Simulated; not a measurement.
# Ta4B2H4Ba2Ga4, PBE: a self-consistent calculation at fixed positions

Program: an electronic-structure code (development build), plane waves with its own PAW datasets. The cell is a stack of two films. It was generated, and needn't be a real material.

## Input

Lengths are in Å, energies in eV and positions fractional. Keys for the starting density, mixing and convergence are left out.

```yaml
crystal:
  lattice:
    - [4.726776, -0.017477, -0.041555]
    - [-0.615325, -4.707753, 0.077665]
    - [-0.11128, -0.188904, 12.043572]
  atoms:
    - { symbol: Ta, position: [0.415299, 0.455368, 0.042341] }
    - { symbol: Ta, position: [0.8449, 0.057576, 0.110701] }
    - { symbol: Ta, position: [0.697233, 0.553237, 0.254473] }
    - { symbol: Ta, position: [0.311262, 0.943631, 0.190466] }
    - { symbol: B, position: [0.003664, 0.626003, 0.066267] }
    - { symbol: B, position: [0.200773, 0.391283, 0.222946] }
    - { symbol: H, position: [0.846425, 0.591058, 0.594492] }
    - { symbol: H, position: [0.339241, 0.606257, 0.903745] }
    - { symbol: H, position: [0.854326, 0.369238, 0.362525] }
    - { symbol: H, position: [0.317814, 0.358823, 0.682614] }
    - { symbol: Ba, position: [0.347357, 0.491162, 0.458997] }
    - { symbol: Ba, position: [0.853451, 0.498517, 0.785379] }
    - { symbol: Ga, position: [0.851497, 0.967308, 0.589399] }
    - { symbol: Ga, position: [0.362358, 0.976384, 0.909478] }
    - { symbol: Ga, position: [0.848176, 0.988713, 0.355125] }
    - { symbol: Ga, position: [0.326668, 0.987959, 0.68861] }
kpoints:
  mp_grid: { grid: [4, 4, 2], shift: [0.5, 0.5, 0.0] }
magnetization:
  spin_polarized: false
scf:
  occupations: { method: fermi_dirac }
  lower_state_search: "off"
hamiltonian:
  pseudopotentials: { kind: paw }
  xc: pbe
basis:
  ecutwfc: 420
```

## Result

- Free energy: -67135.4240 eV per cell, -4195.9640 eV per atom (its zero depends on the PAW datasets)
- Energy extrapolated to zero smearing: -67135.3013 eV per cell
- Valence electrons: 134
- k-points at the start of the run: 16
- Spin: not polarised

Electrons near each atom are the smooth valence density's integral over a sphere (radii in Å: Ta 1.40, B 1.15, H 0.66, Ba 1.40, Ga 1.40). The spheres may overlap, only waves up to 11 Å⁻¹ are summed, and the values aren't ionic charges.

| Atom | Electrons |
|---|---|
| Ta 1 | 11.29 |
| Ta 2 | 11.34 |
| Ta 3 | 11.43 |
| Ta 4 | 11.44 |
| B 5 | 2.74 |
| B 6 | 2.81 |
| H 7 | 0.67 |
| H 8 | 0.72 |
| H 9 | 0.75 |
| H 10 | 0.65 |
| Ba 11 | 7.43 |
| Ba 12 | 7.40 |
| Ga 13 | 12.04 |
| Ga 14 | 12.01 |
| Ga 15 | 12.21 |
| Ga 16 | 12.10 |

Long-wave Fourier components of the smooth valence density, as its integral over the cell times exp(-iG·r), in electrons:

| h k l | d, Å | Re | Im |
|---|---|---|---|
| 0 0 1 | 12.038 | 8.28 | -16.0 |
| 0 0 2 | 6.019 | -9.81 | -15.3 |
| 0 1 0 | 4.708 | 25.1 | 5.41 |
| 1 0 0 | 4.689 | -5.66 | 0.50 |
| 0 1 1 | 4.432 | -5.76 | 4.40 |
| 1 0 -1 | 4.390 | -26.6 | -11.4 |
| 1 0 1 | 4.349 | 0.49 | -16.9 |
| 0 1 -1 | 4.339 | -5.75 | -10.5 |
| 0 0 3 | 4.013 | 7.63 | 3.99 |
| 0 1 2 | 3.766 | -5.09 | -13.4 |
| 1 0 -2 | 3.724 | -1.37 | -1.53 |
| 1 0 2 | 3.674 | -3.76 | -7.64 |
| 0 1 -2 | 3.654 | -2.87 | 5.42 |
| 1 -1 0 | 3.553 | 9.33 | -2.59 |

This state isn't known to be the ground state.
